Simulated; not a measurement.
# TbAs, PBE: a self-consistent calculation at fixed positions

Program: an electronic-structure code (development build), plane waves with its own PAW datasets. The cell is strained, with displaced atoms. It was generated, and needn't be a real material.

## Input

Lengths are in Å, energies in eV and positions fractional. Keys for the starting density, mixing and convergence are left out.

```yaml
crystal:
  lattice:
    - [-0.134016, 3.023315, 2.947148]
    - [2.896688, -0.036518, 2.849651]
    - [2.935971, 2.965101, -0.075802]
  atoms:
    - { symbol: Tb, position: [0.987939, 0.050631, 0.008964] }
    - { symbol: As, position: [0.508537, 0.482071, 0.525028] }
kpoints:
  mp_grid: { grid: [5, 5, 5], shift: [0.0, 0.0, 0.5] }
magnetization:
  spin_polarized: false
scf:
  occupations: { method: fermi_dirac }
  lower_state_search: "off"
hamiltonian:
  pseudopotentials: { kind: paw }
  xc: pbe
basis:
  ecutwfc: 420
```

## Result

- Free energy: -14797.4224 eV per cell, -7398.7112 eV per atom (its zero depends on the PAW datasets)
- Energy extrapolated to zero smearing: -14797.0114 eV per cell
- Valence electrons: 34
- k-points at the start of the run: 63
- Spin: not polarised

Electrons near each atom are the smooth valence density's integral over a sphere (radii in Å: Tb 1.40, As 1.40). The spheres may overlap, only waves up to 11 Å⁻¹ are summed, and the values aren't ionic charges.

| Atom | Electrons |
|---|---|
| Tb 1 | 16.82 |
| As 2 | 14.15 |

Long-wave Fourier components of the smooth valence density, as its integral over the cell times exp(-iG·r), in electrons:

| h k l | d, Å | Re | Im |
|---|---|---|---|
| 1 0 0 | 3.549 | 1.80 | 1.59 |
| 0 0 1 | 3.459 | 1.89 | 1.01 |
| 0 1 0 | 3.395 | 1.17 | -5.22 |
| 1 1 1 | 3.341 | 1.22 | -2.64 |
| 1 0 1 | 3.011 | 21.5 | -1.90 |
| 0 1 1 | 2.978 | 20.8 | -4.65 |
| 1 1 0 | 2.933 | 21.0 | -2.13 |
| 1 0 -1 | 2.153 | 16.0 | 1.91 |
| 1 -1 0 | 2.151 | 15.4 | 1.99 |
| 2 1 1 | 2.107 | 15.5 | -2.96 |
| 0 1 -1 | 2.095 | 15.1 | -0.14 |
| 1 1 2 | 2.085 | 14.8 | -4.71 |
| 1 2 1 | 2.031 | 13.7 | -4.46 |
| 1 -1 -1 | 1.842 | -0.26 | 3.06 |

This state isn't known to be the ground state.
